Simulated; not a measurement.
# Tm2Rh4, PBE: a self-consistent calculation at fixed positions

Program: an electronic-structure code (development build), plane waves with its own PAW datasets. The cell is a known structure type with other elements put in, then strained and with its atoms displaced. It was generated, and needn't be a real material.

## Input

Lengths are in Å, energies in eV and positions fractional. Keys for the starting density, mixing and convergence are left out.

```yaml
crystal:
  lattice:
    - [-0.04162, 3.606555, 3.706122]
    - [3.596387, -0.032642, 3.697144]
    - [3.602614, 3.603804, -0.038869]
  atoms:
    - { symbol: Tm, position: [0.997999, 0.998764, 0.996661] }
    - { symbol: Tm, position: [0.243848, 0.259164, 0.225237] }
    - { symbol: Rh, position: [0.626321, 0.63477, 0.612284] }
    - { symbol: Rh, position: [0.124811, 0.62897, 0.636965] }
    - { symbol: Rh, position: [0.636851, 0.611709, 0.138131] }
    - { symbol: Rh, position: [0.609948, 0.115158, 0.625224] }
kpoints:
  mp_grid: { grid: [4, 4, 4], shift: [0.5, 0.0, 0.0] }
magnetization:
  spin_polarized: false
scf:
  occupations: { method: fermi_dirac }
  lower_state_search: "off"
hamiltonian:
  pseudopotentials: { kind: paw }
  xc: pbe
basis:
  ecutwfc: 420
```

## Result

- Free energy: -51437.2918 eV per cell, -8572.8820 eV per atom (its zero depends on the PAW datasets)
- Energy extrapolated to zero smearing: -51436.8543 eV per cell
- Valence electrons: 114
- k-points at the start of the run: 32
- Spin: not polarised

Electrons near each atom are the smooth valence density's integral over a sphere (radii in Å: Tm 1.40, Rh 1.40). The spheres may overlap, only waves up to 11 Å⁻¹ are summed, and the values aren't ionic charges.

| Atom | Electrons |
|---|---|
| Tm 1 | 21.06 |
| Tm 2 | 21.08 |
| Rh 3 | 16.61 |
| Rh 4 | 16.59 |
| Rh 5 | 16.59 |
| Rh 6 | 16.58 |

Long-wave Fourier components of the smooth valence density, as its integral over the cell times exp(-iG·r), in electrons:

| h k l | d, Å | Re | Im |
|---|---|---|---|
| 1 0 0 | 4.239 | 0.39 | 0.38 |
| 0 0 1 | 4.234 | 1.79 | 0.11 |
| 0 1 0 | 4.226 | -0.74 | 1.05 |
| 1 1 1 | 4.175 | -2.91 | 0.75 |
| 1 1 0 | 3.721 | -2.41 | 0.58 |
| 1 0 1 | 3.621 | 5.18 | -2.86 |
| 0 1 1 | 3.620 | -1.69 | -1.16 |
| 1 0 -1 | 2.612 | 28.6 | -2.53 |
| 0 1 -1 | 2.606 | 28.4 | -6.25 |
| 2 1 1 | 2.584 | 27.9 | 5.09 |
| 1 2 1 | 2.578 | 28.6 | -0.75 |
| 1 -1 0 | 2.573 | 28.2 | -0.06 |
| 1 1 2 | 2.548 | 27.5 | 5.39 |
| 1 1 -1 | 2.244 | 24.2 | -21.3 |

This state isn't known to be the ground state.
